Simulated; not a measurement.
# TiNaSe2, HSE06: a self-consistent calculation at fixed positions

Program: an electronic-structure code (development build), plane waves with its own PAW datasets. The cell is a known structure type with other elements put in, at an estimated volume. It was generated, and needn't be a real material.

## Input

Lengths are in Å, energies in eV and positions fractional. Keys for the starting density, mixing and convergence are left out.

```yaml
crystal:
  lattice:
    - [1.818189, 3.149193, 0.0]
    - [-1.818189, 3.149193, 0.0]
    - [-1.818189, 1.049728, 7.190992]
  atoms:
    - { symbol: Ti, position: [0.0, 0.0, 0.0], spin: 1.0 }
    - { symbol: Na, position: [0.5, 0.0, 0.5] }
    - { symbol: Se, position: [0.274, 0.452, 0.822] }
    - { symbol: Se, position: [0.726, 0.548, 0.178] }
kpoints:
  mp_grid: { grid: [6, 6, 3], shift: [0, 0, 0] }
magnetization:
  spin_polarized: true
scf:
  occupations: { method: fermi_dirac }
hamiltonian:
  pseudopotentials: { kind: paw }
  xc: hse06
basis:
  ecutwfc: 420
```

## Result

- Free energy: -14931.2331 eV per cell, -3732.8083 eV per atom (its zero depends on the PAW datasets)
- Energy extrapolated to zero smearing: -14931.2328 eV per cell
- Valence electrons: 53
- k-points at the start of the run: 34
- Spin: collinear
- Total spin moment of the cell: about 1.0 μB

Electrons near each atom are the smooth valence density's integral over a sphere (radii in Å: Ti 1.40, Na 1.40, Se 1.40). The spheres may overlap, only waves up to 11 Å⁻¹ are summed, and the values aren't ionic charges. The spin moments are the program's own, from other spheres that don't overlap.

| Atom | Electrons | Spin moment, μB |
|---|---|---|
| Ti 1 | 11.23 | 0.77 |
| Na 2 | 8.23 | 0.01 |
| Se 3 | 15.34 | -0.01 |
| Se 4 | 15.34 | -0.01 |

Long-wave Fourier components of the smooth valence density, as its integral over the cell times exp(-iG·r), in electrons:

| h k l | d, Å | Re | Im |
|---|---|---|---|
| 0 0 1 | 7.191 | 15.5 | 0.00 |
| 0 0 2 | 3.595 | 0.14 | 0.00 |
| 1 1 0 | 3.116 | -2.58 | 0.00 |
| 0 1 1 | 3.116 | -2.58 | 0.00 |
| 1 0 0 | 3.116 | -2.58 | 0.00 |
| 0 1 0 | 3.023 | -7.02 | 0.00 |
| 1 1 1 | 3.023 | -7.02 | 0.00 |
| 1 0 -1 | 3.023 | -7.02 | 0.00 |
| 1 1 -1 | 2.720 | 29.9 | 0.00 |
| 0 1 2 | 2.720 | 29.9 | 0.00 |
| 1 0 1 | 2.720 | 29.9 | 0.00 |
| 1 1 2 | 2.544 | -13.2 | 0.00 |
| 0 1 -1 | 2.544 | -13.2 | 0.00 |
| 1 0 -2 | 2.544 | -13.2 | 0.00 |

This state isn't known to be the ground state.
